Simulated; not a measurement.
# Y3Pd6Si6, PBE: a self-consistent calculation at fixed positions

Program: an electronic-structure code (development build), plane waves with its own PAW datasets. The cell is a slab in vacuum. It was generated, and needn't be a real material.

## Input

Lengths are in Å, energies in eV and positions fractional. Keys for the starting density, mixing and convergence are left out.

```yaml
crystal:
  lattice:
    - [5.676021, 0.0, 0.0]
    - [1.411041, -3.795589, 0.0]
    - [0.0, 0.0, 20.007502]
  atoms:
    - { symbol: "Y", position: [0.050821, 0.993778, 0.031524] }
    - { symbol: "Y", position: [0.343385, 0.831727, 0.212984] }
    - { symbol: "Y", position: [0.646069, 0.711854, 0.401256] }
    - { symbol: Pd, position: [0.795373, 0.143482, 0.15925] }
    - { symbol: Pd, position: [0.057854, 0.970454, 0.348481] }
    - { symbol: Pd, position: [0.344732, 0.823627, 0.537236] }
    - { symbol: Pd, position: [0.583973, 0.724995, 0.070065] }
    - { symbol: Pd, position: [0.929116, 0.479122, 0.25763] }
    - { symbol: Pd, position: [0.20297, 0.416313, 0.442507] }
    - { symbol: Si, position: [0.439605, 0.339088, 0.08531] }
    - { symbol: Si, position: [0.707036, 0.207729, 0.273089] }
    - { symbol: Si, position: [0.019994, 0.970831, 0.483437] }
    - { symbol: Si, position: [0.96409, 0.52112, 0.138819] }
    - { symbol: Si, position: [0.262475, 0.377712, 0.329635] }
    - { symbol: Si, position: [0.588797, 0.167288, 0.523746] }
kpoints:
  mp_grid: { grid: [4, 5, 1], shift: [0.0, 0.5, 0.0] }
magnetization:
  spin_polarized: false
scf:
  occupations: { method: fermi_dirac, width: 0.0184 }
  lower_state_search: "off"
hamiltonian:
  pseudopotentials: { kind: paw }
  xc: pbe
basis:
  ecutwfc: 420
```

## Result

- Free energy: -57202.9487 eV per cell, -3813.5299 eV per atom (its zero depends on the PAW datasets)
- Energy extrapolated to zero smearing: -57202.9438 eV per cell
- Valence electrons: 165
- k-points at the start of the run: 11
- Spin: not polarised

Electrons near each atom are the smooth valence density's integral over a sphere (radii in Å: Y 1.40, Pd 1.40, Si 1.40). The spheres may overlap, only waves up to 11 Å⁻¹ are summed, and the values aren't ionic charges.

| Atom | Electrons |
|---|---|
| Y 1 | 8.85 |
| Y 2 | 8.89 |
| Y 3 | 8.81 |
| Pd 4 | 17.96 |
| Pd 5 | 17.71 |
| Pd 6 | 17.64 |
| Pd 7 | 17.80 |
| Pd 8 | 18.02 |
| Pd 9 | 17.68 |
| Si 10 | 4.16 |
| Si 11 | 4.49 |
| Si 12 | 4.16 |
| Si 13 | 4.10 |
| Si 14 | 4.05 |
| Si 15 | 3.40 |

Long-wave Fourier components of the smooth valence density, as its integral over the cell times exp(-iG·r), in electrons:

| h k l | d, Å | Re | Im |
|---|---|---|---|
| 0 0 1 | 20.008 | -19.5 | -88.0 |
| 0 0 2 | 10.004 | 15.5 | -9.40 |
| 0 0 3 | 6.669 | -14.0 | -18.7 |
| 1 0 0 | 5.320 | 12.8 | -6.10 |
| 1 0 1 | 5.142 | 7.27 | 12.1 |
| 1 0 -1 | 5.142 | -16.9 | 55.7 |
| 0 0 4 | 5.002 | 6.91 | -12.9 |
| 1 0 2 | 4.697 | -4.66 | -0.45 |
| 1 0 -2 | 4.697 | -42.4 | -44.5 |
| 1 0 3 | 4.159 | 18.7 | 8.58 |
| 1 0 -3 | 4.159 | 13.2 | -6.68 |
| 0 0 5 | 4.002 | -1.53 | -5.94 |
| 0 1 0 | 3.796 | 7.62 | 15.7 |
| 1 1 0 | 3.773 | 12.2 | -26.9 |

This state isn't known to be the ground state.
